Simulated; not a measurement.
# Er2P2O8, r2SCAN: a self-consistent calculation at fixed positions

Program: an electronic-structure code (development build), plane waves with its own PAW datasets. The cell is a slab in vacuum. It was generated, and needn't be a real material.

## Input

Lengths are in Å, energies in eV and positions fractional. Keys for the starting density, mixing and convergence are left out.

```yaml
crystal:
  lattice:
    - [5.743978, 0.0, 0.0]
    - [-2.39972, 5.018207, 0.0]
    - [0.0, 0.0, 14.325678]
  atoms:
    - { symbol: Er, position: [0.723913, 0.52002, 0.083993] }
    - { symbol: Er, position: [0.737291, 0.008373, 0.267762] }
    - { symbol: P, position: [0.209206, 0.474549, 0.262203] }
    - { symbol: P, position: [0.229612, 0.020949, 0.07562] }
    - { symbol: O, position: [0.955102, 0.449962, 0.204538] }
    - { symbol: O, position: [0.012828, 0.936427, 0.153659] }
    - { symbol: O, position: [0.177783, 0.263635, 0.338215] }
    - { symbol: O, position: [0.167881, 0.742663, 0.020435] }
    - { symbol: O, position: [0.46297, 0.092621, 0.157666] }
    - { symbol: O, position: [0.310017, 0.778524, 0.331401] }
    - { symbol: O, position: [0.353016, 0.278761, 0.0237] }
    - { symbol: O, position: [0.461569, 0.527896, 0.207822] }
kpoints:
  mp_grid: { grid: [4, 4, 1], shift: [0.5, 0.5, 0.0] }
magnetization:
  spin_polarized: false
scf:
  occupations: { method: fermi_dirac, width: 0.0191 }
  lower_state_search: standard
hamiltonian:
  pseudopotentials: { kind: paw }
  xc: r2scan
basis:
  ecutwfc: 500
```

## Result

- Free energy: -30267.8804 eV per cell, -2522.3234 eV per atom (its zero depends on the PAW datasets)
- Energy extrapolated to zero smearing: -30267.8352 eV per cell
- Valence electrons: 102
- k-points at the start of the run: 8
- Spin: not polarised

Electrons near each atom are the smooth valence density's integral over a sphere (radii in Å: Er 1.40, P 1.39, O 0.95). The spheres may overlap, only waves up to 11 Å⁻¹ are summed, and the values aren't ionic charges.

| Atom | Electrons |
|---|---|
| Er 1 | 19.91 |
| Er 2 | 19.75 |
| P 3 | 8.14 |
| P 4 | 8.65 |
| O 5 | 5.82 |
| O 6 | 5.86 |
| O 7 | 5.80 |
| O 8 | 5.74 |
| O 9 | 5.76 |
| O 10 | 5.56 |
| O 11 | 5.96 |
| O 12 | 5.88 |

Long-wave Fourier components of the smooth valence density, as its integral over the cell times exp(-iG·r), in electrons:

| h k l | d, Å | Re | Im |
|---|---|---|---|
| 0 0 1 | 14.326 | 35.5 | -72.1 |
| 0 0 2 | 7.163 | -19.9 | -25.3 |
| 1 0 0 | 5.182 | -3.43 | 8.65 |
| 0 1 0 | 5.018 | -1.61 | -1.14 |
| 1 0 1 | 4.873 | 8.56 | 7.97 |
| 1 0 -1 | 4.873 | -14.0 | 4.10 |
| 1 -1 0 | 4.780 | 3.07 | -4.58 |
| 0 0 3 | 4.775 | 8.68 | -0.59 |
| 0 1 1 | 4.736 | -15.4 | -3.88 |
| 0 1 -1 | 4.736 | -11.5 | 6.74 |
| 1 -1 1 | 4.534 | 15.6 | -29.0 |
| 1 -1 -1 | 4.534 | -4.11 | -28.8 |
| 1 0 2 | 4.199 | 13.6 | -8.54 |
| 1 0 -2 | 4.199 | -14.9 | -13.2 |

This state isn't known to be the ground state.
